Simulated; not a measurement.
# Cs3SiF6, PBE: a self-consistent calculation at fixed positions

Program: an electronic-structure code (development build), plane waves with its own PAW datasets. The cell is a known structure type with other elements put in, at an estimated volume. It was generated, and needn't be a real material.

## Input

Lengths are in Å, energies in eV and positions fractional. Keys for the starting density, mixing and convergence are left out.

```yaml
crystal:
  lattice:
    - [0.0, 4.65373, 4.65373]
    - [4.65373, 0.0, 4.65373]
    - [4.65373, 4.65373, 0.0]
  atoms:
    - { symbol: Cs, position: [0.75, 0.75, 0.75] }
    - { symbol: Cs, position: [0.25, 0.25, 0.25] }
    - { symbol: Cs, position: [0.0, 0.0, 0.0] }
    - { symbol: Si, position: [0.5, 0.5, 0.5] }
    - { symbol: F, position: [0.2965, 0.7035, 0.7035] }
    - { symbol: F, position: [0.7035, 0.2965, 0.7035] }
    - { symbol: F, position: [0.7035, 0.2965, 0.2965] }
    - { symbol: F, position: [0.2965, 0.7035, 0.2965] }
    - { symbol: F, position: [0.7035, 0.7035, 0.2965] }
    - { symbol: F, position: [0.2965, 0.2965, 0.7035] }
kpoints:
  mp_grid: { grid: [4, 4, 4], shift: [0.0, 0.0, 0.0] }
magnetization:
  spin_polarized: false
scf:
  occupations: { method: fermi_dirac }
  lower_state_search: "off"
hamiltonian:
  pseudopotentials: { kind: paw }
  xc: pbe
basis:
  ecutwfc: 420
```

## Result

- Free energy: -22507.6235 eV per cell, -2250.7624 eV per atom (its zero depends on the PAW datasets)
- Energy extrapolated to zero smearing: -22507.5725 eV per cell
- Valence electrons: 73
- k-points at the start of the run: 8
- Spin: not polarised

Electrons near each atom are the smooth valence density's integral over a sphere (radii in Å: Cs 1.40, Si 1.40, F 0.96). The spheres may overlap, only waves up to 11 Å⁻¹ are summed, and the values aren't ionic charges.

| Atom | Electrons |
|---|---|
| Cs 1 | 6.69 |
| Cs 2 | 6.69 |
| Cs 3 | 6.76 |
| Si 4 | 4.50 |
| F 5 | 6.71 |
| F 6 | 6.71 |
| F 7 | 6.71 |
| F 8 | 6.71 |
| F 9 | 6.71 |
| F 10 | 6.71 |

Long-wave Fourier components of the smooth valence density, as its integral over the cell times exp(-iG·r), in electrons:

| h k l | d, Å | Re | Im |
|---|---|---|---|
| 0 0 1 | 5.374 | -7.64 | 0.00 |
| 0 1 0 | 5.374 | -7.64 | 0.00 |
| 1 0 0 | 5.374 | -7.64 | 0.00 |
| 1 1 1 | 5.374 | -7.64 | 0.00 |
| 0 1 1 | 4.654 | 11.7 | 0.00 |
| 1 0 1 | 4.654 | 11.7 | 0.00 |
| 1 1 0 | 4.654 | 11.7 | 0.00 |
| 0 1 -1 | 3.291 | 4.07 | 0.00 |
| 1 0 -1 | 3.291 | 4.07 | 0.00 |
| 1 1 2 | 3.291 | 4.07 | 0.00 |
| 1 -1 0 | 3.291 | 4.07 | 0.00 |
| 1 2 1 | 3.291 | 4.07 | 0.00 |
| 2 1 1 | 3.291 | 4.07 | 0.00 |
| 0 1 2 | 2.806 | 3.96 | 0.00 |

This state isn't known to be the ground state.
